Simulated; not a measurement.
# Cl6CdFe, r2SCAN: a self-consistent calculation at fixed positions

Program: an electronic-structure code (development build), plane waves with its own PAW datasets. The cell is a known structure type with other elements put in, at an estimated volume. It was generated, and needn't be a real material.

## Input

Lengths are in Å, energies in eV and positions fractional. Keys for the starting density, mixing and convergence are left out.

```yaml
crystal:
  lattice:
    - [6.35658583, 0.0, 0.0]
    - [-3.17829341, 5.50496863, 0.0]
    - [0.0, -3.66997512, 5.70948108]
  atoms:
    - { symbol: Cl, position: [0.421, 0.23, 0.249] }
    - { symbol: Cl, position: [0.019, 0.44, 0.249] }
    - { symbol: Cl, position: [0.809, 0.828, 0.249] }
    - { symbol: Cl, position: [0.579, 0.77, 0.751] }
    - { symbol: Cl, position: [0.981, 0.56, 0.751] }
    - { symbol: Cl, position: [0.191, 0.172, 0.751] }
    - { symbol: Cd, position: [0.5, 0.0, 0.5] }
    - { symbol: Fe, position: [0.0, 0.0, 0.0] }
kpoints:
  mp_grid: { grid: [4, 4, 3], shift: [0.0, 0.0, 0.0] }
magnetization:
  spin_polarized: false
scf:
  occupations: { method: fermi_dirac, width: 0.0376 }
  lower_state_search: "off"
hamiltonian:
  pseudopotentials: { kind: paw }
  xc: r2scan
basis:
  ecutwfc: 500
```

## Result

- Free energy: -19259.6944 eV per cell, -2407.4618 eV per atom (its zero depends on the PAW datasets)
- Energy extrapolated to zero smearing: -19259.6666 eV per cell
- Valence electrons: 78
- k-points at the start of the run: 26
- Spin: not polarised

Electrons near each atom are the smooth valence density's integral over a sphere (radii in Å: Cl 1.28, Cd 1.40, Fe 1.40). The spheres may overlap, only waves up to 11 Å⁻¹ are summed, and the values aren't ionic charges.

| Atom | Electrons |
|---|---|
| Cl 1 | 6.09 |
| Cl 2 | 6.09 |
| Cl 3 | 6.09 |
| Cl 4 | 6.09 |
| Cl 5 | 6.09 |
| Cl 6 | 6.09 |
| Cd 7 | 18.29 |
| Fe 8 | 15.22 |

Long-wave Fourier components of the smooth valence density, as its integral over the cell times exp(-iG·r), in electrons:

| h k l | d, Å | Re | Im |
|---|---|---|---|
| 0 0 1 | 5.710 | -2.94 | 0.00 |
| 1 0 0 | 5.241 | 2.19 | 0.00 |
| 1 -1 0 | 5.241 | 2.19 | 0.00 |
| 0 1 -1 | 5.241 | 2.20 | 0.00 |
| 1 0 -1 | 4.631 | 26.3 | 0.00 |
| 1 -1 1 | 4.631 | 26.3 | 0.00 |
| 0 1 0 | 4.631 | 26.3 | 0.00 |
| 1 0 1 | 3.380 | 28.9 | 0.00 |
| 1 -1 -1 | 3.380 | 28.9 | 0.00 |
| 0 1 -2 | 3.380 | 28.9 | 0.00 |
| 1 1 -1 | 3.178 | 15.5 | 0.00 |
| 2 -1 0 | 3.178 | 15.5 | 0.00 |
| 1 -2 1 | 3.178 | 15.5 | 0.00 |
| 0 1 1 | 2.909 | -5.36 | 0.00 |

This state isn't known to be the ground state.
